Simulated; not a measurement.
# BiCs2Br6Mo, r2SCAN: a self-consistent calculation at fixed positions

Program: an electronic-structure code (development build), plane waves with its own PAW datasets. The cell is a known structure type with other elements put in, then strained and with its atoms displaced. It was generated, and needn't be a real material.

## Input

Lengths are in Å, energies in eV and positions fractional. Keys for the starting density, mixing and convergence are left out.

```yaml
crystal:
  lattice:
    - [-0.10291, 5.739034, 5.823964]
    - [5.609086, 0.018073, 5.70298]
    - [5.533157, 5.542122, 0.094002]
  atoms:
    - { symbol: Bi, position: [0.486744, 0.547015, 0.474739] }
    - { symbol: Cs, position: [0.240408, 0.248611, 0.253622] }
    - { symbol: Cs, position: [0.774211, 0.757147, 0.74024] }
    - { symbol: Br, position: [0.767186, 0.227685, 0.220329] }
    - { symbol: Br, position: [0.234034, 0.805105, 0.206935] }
    - { symbol: Br, position: [0.243821, 0.768381, 0.757813] }
    - { symbol: Br, position: [0.790641, 0.212882, 0.779167] }
    - { symbol: Br, position: [0.273192, 0.219687, 0.749977] }
    - { symbol: Br, position: [0.779304, 0.773028, 0.229844] }
    - { symbol: Mo, position: [0.9702, 0.99725, 0.023152] }
kpoints:
  mp_grid: { grid: [3, 3, 3], shift: [0.5, 0.5, 0.5] }
magnetization:
  spin_polarized: false
scf:
  occupations: { method: methfessel_paxton, width: 0.0119 }
  lower_state_search: "off"
hamiltonian:
  pseudopotentials: { kind: paw }
  xc: r2scan
basis:
  ecutwfc: 500
```

## Result

- Free energy: -45516.1090 eV per cell, -4551.6109 eV per atom (its zero depends on the PAW datasets)
- Energy extrapolated to zero smearing: -45516.1090 eV per cell
- Valence electrons: 89
- k-points at the start of the run: 14
- Spin: not polarised

Electrons near each atom are the smooth valence density's integral over a sphere (radii in Å: Bi 1.40, Cs 1.40, Br 1.40, Mo 1.40). The spheres may overlap, only waves up to 11 Å⁻¹ are summed, and the values aren't ionic charges.

| Atom | Electrons |
|---|---|
| Bi 1 | 12.63 |
| Cs 2 | 6.66 |
| Cs 3 | 6.66 |
| Br 4 | 6.20 |
| Br 5 | 6.15 |
| Br 6 | 6.11 |
| Br 7 | 6.21 |
| Br 8 | 6.06 |
| Br 9 | 6.23 |
| Mo 10 | 12.73 |

Long-wave Fourier components of the smooth valence density, as its integral over the cell times exp(-iG·r), in electrons:

| h k l | d, Å | Re | Im |
|---|---|---|---|
| 1 0 0 | 6.693 | 3.81 | 0.82 |
| 1 1 1 | 6.531 | 2.92 | 1.24 |
| 0 1 0 | 6.507 | 7.10 | 3.65 |
| 0 0 1 | 6.389 | 3.55 | -3.37 |
| 1 1 0 | 5.713 | 21.8 | 0.42 |
| 1 0 1 | 5.626 | 22.5 | 3.29 |
| 0 1 1 | 5.620 | 22.1 | -3.17 |
| 2 1 1 | 4.087 | 20.9 | 5.51 |
| 1 -1 0 | 4.041 | 20.5 | 4.12 |
| 1 0 -1 | 4.014 | 20.1 | 3.66 |
| 1 2 1 | 3.999 | 20.2 | -4.54 |
| 0 1 -1 | 3.935 | 20.3 | -2.52 |
| 1 1 2 | 3.915 | 20.8 | -0.70 |
| 2 1 0 | 3.486 | -3.46 | 5.18 |

This state isn't known to be the ground state.
